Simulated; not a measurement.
# AsScAg3Sn3S6, a composed functional: a self-consistent calculation at fixed positions

Program: an electronic-structure code (development build), plane waves with its own PAW datasets. The cell is a stack of two films. It was generated, and needn't be a real material.

## Input

Lengths are in Å, energies in eV and positions fractional. Keys for the starting density, mixing and convergence are left out.

```yaml
crystal:
  lattice:
    - [4.128676, -0.104796, 0.035609]
    - [1.97358, 3.218905, 0.016378]
    - [0.20571, -0.009516, 23.174874]
  atoms:
    - { symbol: As, position: [0.957126, 0.010832, 0.034765] }
    - { symbol: Sc, position: [0.564348, 0.786655, 0.097604] }
    - { symbol: Ag, position: [0.972921, 0.982443, 0.390103] }
    - { symbol: Ag, position: [0.239681, 0.307549, 0.949808] }
    - { symbol: Ag, position: [0.608617, 0.667527, 0.671592] }
    - { symbol: Sn, position: [0.988091, 0.904495, 0.810244] }
    - { symbol: Sn, position: [0.256753, 0.32723, 0.534905] }
    - { symbol: Sn, position: [0.626704, 0.596163, 0.25344] }
    - { symbol: S, position: [0.957081, 0.954726, 0.598736] }
    - { symbol: S, position: [0.941377, 0.982727, 0.181274] }
    - { symbol: S, position: [0.273513, 0.302715, 0.33431] }
    - { symbol: S, position: [0.637669, 0.590015, 0.450949] }
    - { symbol: S, position: [0.256491, 0.301594, 0.735593] }
    - { symbol: S, position: [0.60058, 0.647854, 0.902441] }
kpoints:
  mp_grid: { grid: [5, 6, 1], shift: [0.5, 0.0, 0.5] }
magnetization:
  spin_polarized: false
scf:
  occupations: { method: cold, width: 0.2679 }
  lower_state_search: "off"
hamiltonian:
  pseudopotentials: { kind: paw }
  xc: { exchange: r2scan, correlation: pbesol }
basis:
  ecutwfc: 500
```

## Result

- Free energy: -53450.8108 eV per cell, -3817.9151 eV per atom (its zero depends on the PAW datasets)
- Energy extrapolated to zero smearing: -53450.8108 eV per cell
- Valence electrons: 161
- k-points at the start of the run: 16
- Spin: not polarised

Electrons near each atom are the smooth valence density's integral over a sphere (radii in Å: As 1.40, Sc 1.40, Ag 1.40, Sn 1.40, S 1.32). The spheres may overlap, only waves up to 11 Å⁻¹ are summed, and the values aren't ionic charges.

| Atom | Electrons |
|---|---|
| As 1 | 14.12 |
| Sc 2 | 9.37 |
| Ag 3 | 18.06 |
| Ag 4 | 18.02 |
| Ag 5 | 17.92 |
| Sn 6 | 11.94 |
| Sn 7 | 11.99 |
| Sn 8 | 11.98 |
| S 9 | 5.34 |
| S 10 | 5.33 |
| S 11 | 5.30 |
| S 12 | 5.25 |
| S 13 | 5.32 |
| S 14 | 5.29 |

Long-wave Fourier components of the smooth valence density, as its integral over the cell times exp(-iG·r), in electrons:

| h k l | d, Å | Re | Im |
|---|---|---|---|
| 0 0 1 | 23.172 | 2.53 | 3.47 |
| 0 0 2 | 11.586 | 10.3 | 4.63 |
| 0 0 3 | 7.724 | 23.1 | -3.71 |
| 0 0 4 | 5.793 | -0.40 | 7.21 |
| 0 0 5 | 4.634 | 6.02 | -1.87 |
| 0 0 6 | 3.862 | -6.07 | -9.74 |
| 1 0 0 | 3.574 | 11.3 | 1.08 |
| 1 0 1 | 3.541 | 12.2 | -7.64 |
| 1 0 -1 | 3.524 | -5.54 | -0.61 |
| 1 0 2 | 3.430 | 25.9 | 0.95 |
| 1 1 0 | 3.407 | 5.44 | -8.39 |
| 1 0 -2 | 3.401 | -0.15 | -40.8 |
| 1 1 1 | 3.378 | -7.17 | -11.1 |
| 1 1 -1 | 3.364 | -0.97 | 14.3 |

This state isn't known to be the ground state.
